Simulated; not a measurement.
# ZrF6Cs2, PBE: a self-consistent calculation at fixed positions

Program: an electronic-structure code (development build), plane waves with its own PAW datasets. The cell is strained, with displaced atoms. It was generated, and needn't be a real material.

## Input

Lengths are in Å, energies in eV and positions fractional. Keys for the starting density, mixing and convergence are left out.

```yaml
crystal:
  lattice:
    - [3.159933, 5.417853, 0.015902]
    - [-3.119872, 5.394724, 0.013542]
    - [0.001844, 0.013286, 4.859607]
  atoms:
    - { symbol: Zr, position: [0.012712, 0.001055, 0.01521] }
    - { symbol: F, position: [0.167601, 0.659874, 0.206445] }
    - { symbol: F, position: [0.189156, 0.131827, 0.176157] }
    - { symbol: F, position: [0.694108, 0.167409, 0.183239] }
    - { symbol: F, position: [0.844897, 0.316556, 0.778896] }
    - { symbol: F, position: [0.316594, 0.821453, 0.809137] }
    - { symbol: F, position: [0.843313, 0.830527, 0.810365] }
    - { symbol: Cs, position: [0.34544, 0.320147, 0.652214] }
    - { symbol: Cs, position: [0.653312, 0.69088, 0.320216] }
kpoints:
  mp_grid: { grid: [4, 4, 4], shift: [0.0, 0.5, 0.0] }
magnetization:
  spin_polarized: false
scf:
  occupations: { method: fermi_dirac }
  lower_state_search: "off"
hamiltonian:
  pseudopotentials: { kind: paw }
  xc: pbe
basis:
  ecutwfc: 420
```

## Result

- Free energy: -20388.4885 eV per cell, -2265.3876 eV per atom (its zero depends on the PAW datasets)
- Energy extrapolated to zero smearing: -20388.4885 eV per cell
- Valence electrons: 72
- k-points at the start of the run: 32
- Spin: not polarised

Electrons near each atom are the smooth valence density's integral over a sphere (radii in Å: Zr 1.40, F 0.96, Cs 1.40). The spheres may overlap, only waves up to 11 Å⁻¹ are summed, and the values aren't ionic charges.

| Atom | Electrons |
|---|---|
| Zr 1 | 10.92 |
| F 2 | 6.72 |
| F 3 | 6.81 |
| F 4 | 6.77 |
| F 5 | 6.72 |
| F 6 | 6.77 |
| F 7 | 6.72 |
| Cs 8 | 6.72 |
| Cs 9 | 6.72 |

Long-wave Fourier components of the smooth valence density, as its integral over the cell times exp(-iG·r), in electrons:

| h k l | d, Å | Re | Im |
|---|---|---|---|
| 1 0 0 | 5.448 | 10.1 | -1.42 |
| 0 1 0 | 5.413 | 11.6 | 0.85 |
| 1 1 0 | 5.406 | 11.6 | -0.35 |
| 0 0 1 | 4.860 | 16.0 | -0.72 |
| 1 0 1 | 3.632 | 7.76 | -0.12 |
| 1 1 1 | 3.624 | 14.0 | -0.98 |
| 1 0 -1 | 3.620 | 14.7 | -1.63 |
| 0 1 1 | 3.620 | 10.6 | -0.54 |
| 0 1 -1 | 3.612 | 14.1 | 1.89 |
| 1 1 -1 | 3.604 | 8.47 | -0.84 |
| 1 -1 0 | 3.140 | 0.96 | -0.59 |
| 2 1 0 | 3.136 | 1.85 | 0.08 |
| 1 2 0 | 3.116 | 1.16 | -3.29 |
| 2 0 0 | 2.724 | -14.5 | 1.23 |

This state isn't known to be the ground state.
